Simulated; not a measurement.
# Ni2Bi4, HSE06: a self-consistent calculation at fixed positions

Program: an electronic-structure code (development build), plane waves with its own PAW datasets. The cell is strained, with displaced atoms. It was generated, and needn't be a real material.

## Input

Lengths are in Å, energies in eV and positions fractional. Keys for the starting density, mixing and convergence are left out.

```yaml
crystal:
  lattice:
    - [0.000373, 4.251279, -0.03398]
    - [6.528021, -2.125049, 0.00382]
    - [1.082351, 0.0456, -5.614778]
  atoms:
    - { symbol: Ni, position: [0.230145, 0.47278, 0.665037], spin: 2.0 }
    - { symbol: Ni, position: [0.793313, 0.53713, 0.331572], spin: 2.0 }
    - { symbol: Bi, position: [0.43104, 0.793417, 0.296806] }
    - { symbol: Bi, position: [0.513127, 0.167247, 0.663313] }
    - { symbol: Bi, position: [0.16947, 0.31186, 0.194184] }
    - { symbol: Bi, position: [0.821131, 0.682586, 0.834814] }
kpoints:
  mp_grid: { grid: [3, 2, 2], shift: [0, 0, 0] }
magnetization:
  spin_polarized: true
scf:
  occupations: { method: fermi_dirac }
hamiltonian:
  pseudopotentials: { kind: paw }
  xc: hse06
basis:
  ecutwfc: 420
```

## Result

The hybrid ran on the mesh above. Its free energy and density were then corrected to a 5×3×3 mesh, by adding the change that a PBE run showed between the two meshes.

- Free energy: -61276.3877 eV per cell, -10212.7313 eV per atom (its zero depends on the PAW datasets)
- Valence electrons: 96
- k-points at the start of the run: 8
- Spin: collinear, with every site's spin moment under 0.01 μB

Electrons near each atom are the smooth valence density's integral over a sphere (radii in Å: Ni 1.38, Bi 1.40). The spheres may overlap, only waves up to 11 Å⁻¹ are summed, and the values aren't ionic charges.

| Atom | Electrons |
|---|---|
| Ni 1 | 17.54 |
| Ni 2 | 17.65 |
| Bi 3 | 12.83 |
| Bi 4 | 12.75 |
| Bi 5 | 12.75 |
| Bi 6 | 12.72 |

Long-wave Fourier components of the smooth valence density, as its integral over the cell times exp(-iG·r), in electrons:

| h k l | d, Å | Re | Im |
|---|---|---|---|
| 0 1 0 | 6.408 | -33.3 | 2.08 |
| 0 0 1 | 5.612 | -16.0 | -2.35 |
| 0 1 1 | 4.690 | 13.8 | 4.97 |
| 1 -1 0 | 4.038 | 0.66 | -0.49 |
| 1 0 0 | 4.031 | -4.02 | -3.59 |
| 0 1 -1 | 3.871 | 2.75 | 1.05 |
| 1 0 1 | 3.398 | 13.7 | 0.14 |
| 1 -1 -1 | 3.350 | 9.10 | -1.50 |
| 1 -1 1 | 3.210 | 7.86 | 2.39 |
| 0 2 0 | 3.204 | 2.88 | -4.92 |
| 1 0 -1 | 3.163 | 0.36 | 4.79 |
| 0 2 1 | 3.044 | -2.27 | 6.29 |
| 1 -2 0 | 3.018 | -13.0 | -0.39 |
| 1 1 0 | 3.009 | -28.4 | -0.25 |

This state isn't known to be the ground state.
